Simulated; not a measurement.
# Y2C2I2, r2SCAN: a self-consistent calculation at fixed positions

Program: an electronic-structure code (development build), plane waves with its own PAW datasets. The cell is strained, with displaced atoms. It was generated, and needn't be a real material.

## Input

Lengths are in Å, energies in eV and positions fractional. Keys for the starting density, mixing and convergence are left out.

```yaml
crystal:
  lattice:
    - [0.141304, 3.685746, -0.050046]
    - [3.553837, -1.711767, -0.03207]
    - [0.712448, 0.154388, -10.140187]
  atoms:
    - { symbol: "Y", position: [0.146937, 0.290636, 0.877063] }
    - { symbol: "Y", position: [0.843593, 0.707132, 0.129882] }
    - { symbol: C, position: [0.417158, 0.818043, 0.973442] }
    - { symbol: C, position: [0.592932, 0.144453, 0.030838] }
    - { symbol: I, position: [0.145308, 0.34485, 0.324943] }
    - { symbol: I, position: [0.81477, 0.664686, 0.670936] }
kpoints:
  mp_grid: { grid: [5, 5, 2], shift: [0.0, 0.5, 0.0] }
magnetization:
  spin_polarized: false
scf:
  occupations: { method: fermi_dirac, width: 0.083 }
  lower_state_search: "off"
hamiltonian:
  pseudopotentials: { kind: paw }
  xc: r2scan
basis:
  ecutwfc: 500
```

## Result

- Free energy: -23284.3674 eV per cell, -3880.7279 eV per atom (its zero depends on the PAW datasets)
- Energy extrapolated to zero smearing: -23284.3440 eV per cell
- Valence electrons: 64
- k-points at the start of the run: 26
- Spin: not polarised

Electrons near each atom are the smooth valence density's integral over a sphere (radii in Å: Y 1.40, C 1.06, I 1.40). The spheres may overlap, only waves up to 11 Å⁻¹ are summed, and the values aren't ionic charges.

| Atom | Electrons |
|---|---|
| Y 1 | 9.09 |
| Y 2 | 9.09 |
| C 3 | 4.26 |
| C 4 | 4.25 |
| I 5 | 15.23 |
| I 6 | 15.20 |

Long-wave Fourier components of the smooth valence density, as the integral over the cell of the density times exp(-iG·r), in electrons:

| h k l | d, Å | Re | Im |
|---|---|---|---|
| 0 0 1 | 10.125 | 6.70 | -0.60 |
| 0 0 2 | 5.063 | -9.65 | -0.60 |
| 0 1 0 | 3.604 | -13.1 | 0.68 |
| 0 1 1 | 3.490 | -3.46 | 0.30 |
| 1 0 0 | 3.376 | 13.6 | 1.77 |
| 0 0 3 | 3.375 | 18.2 | 1.24 |
| 0 1 -1 | 3.309 | 15.1 | -0.78 |
| 1 0 1 | 3.264 | -13.9 | -2.73 |
| 1 -1 0 | 3.184 | 12.2 | 2.35 |
| 1 0 -1 | 3.144 | 4.42 | 1.26 |
| 0 1 2 | 3.061 | 31.7 | -0.41 |
| 1 -1 -1 | 3.051 | -13.5 | -1.92 |
| 1 -1 1 | 3.024 | 5.96 | 2.76 |
| 1 0 2 | 2.893 | 13.5 | 1.29 |

This state isn't known to be the ground state.
